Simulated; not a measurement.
# SeZn, r2SCAN: a self-consistent calculation at fixed positions

Program: an electronic-structure code (development build), plane waves with its own PAW datasets. The system is an isolated atom, molecule or cluster in a periodic box.

## Input

Lengths are in Å, energies in eV and positions fractional. Keys for the starting density, mixing and convergence are left out.

```yaml
crystal:
  lattice:
    - [11.402356, 0.0, 0.0]
    - [0.0, 8.841088, 0.0]
    - [0.0, 0.0, 14.050674]
  atoms:
    - { symbol: Se, position: [0.488774, 0.313924, 0.893198] }
    - { symbol: Zn, position: [0.594661, 0.333192, 0.707686] }
kpoints:
  mp_grid: { grid: [1, 1, 1], shift: [0.0, 0.0, 0.0] }
magnetization:
  spin_polarized: false
scf:
  occupations: { method: fermi_dirac, width: 0.0259 }
  lower_state_search: "off"
hamiltonian:
  pseudopotentials: { kind: paw }
  xc: r2scan
basis:
  ecutwfc: 500
```

## Result

- Free energy: -8799.7190 eV per cell, -4399.8595 eV per atom (its zero depends on the PAW datasets)
- Energy extrapolated to zero smearing: -8799.6857 eV per cell
- Valence electrons: 28
- k-points at the start of the run: 1
- Spin: not polarised

Electrons near each atom are the smooth valence density's integral over a sphere (radii in Å: Se 1.40, Zn 1.40). The spheres may overlap, only waves up to 11 Å⁻¹ are summed, and the values aren't ionic charges.

| Atom | Electrons |
|---|---|
| Se 1 | 14.59 |
| Zn 2 | 10.70 |

Long-wave Fourier components of the smooth valence density, as its integral over the cell times exp(-iG·r), in electrons:

| h k l | d, Å | Re | Im |
|---|---|---|---|
| 0 0 1 | 14.051 | 9.48 | 21.0 |
| 1 0 0 | 11.402 | -25.1 | 5.27 |
| 1 0 1 | 8.854 | -14.9 | -20.9 |
| 1 0 -1 | 8.854 | -4.27 | 16.1 |
| 0 1 0 | 8.841 | -11.6 | -23.8 |
| 0 1 1 | 7.483 | 14.6 | -17.3 |
| 0 1 -1 | 7.483 | -21.0 | 0.61 |
| 0 0 2 | 7.025 | -6.07 | 9.14 |
| 1 1 0 | 6.987 | 14.6 | 18.8 |
| 1 -1 0 | 6.987 | 5.95 | -24.0 |
| 1 1 1 | 6.256 | -11.9 | 21.7 |
| 1 1 -1 | 6.256 | 14.3 | -2.68 |
| 1 -1 1 | 6.256 | 23.7 | -3.94 |
| 1 -1 -1 | 6.256 | -13.0 | -10.7 |

This state isn't known to be the ground state.
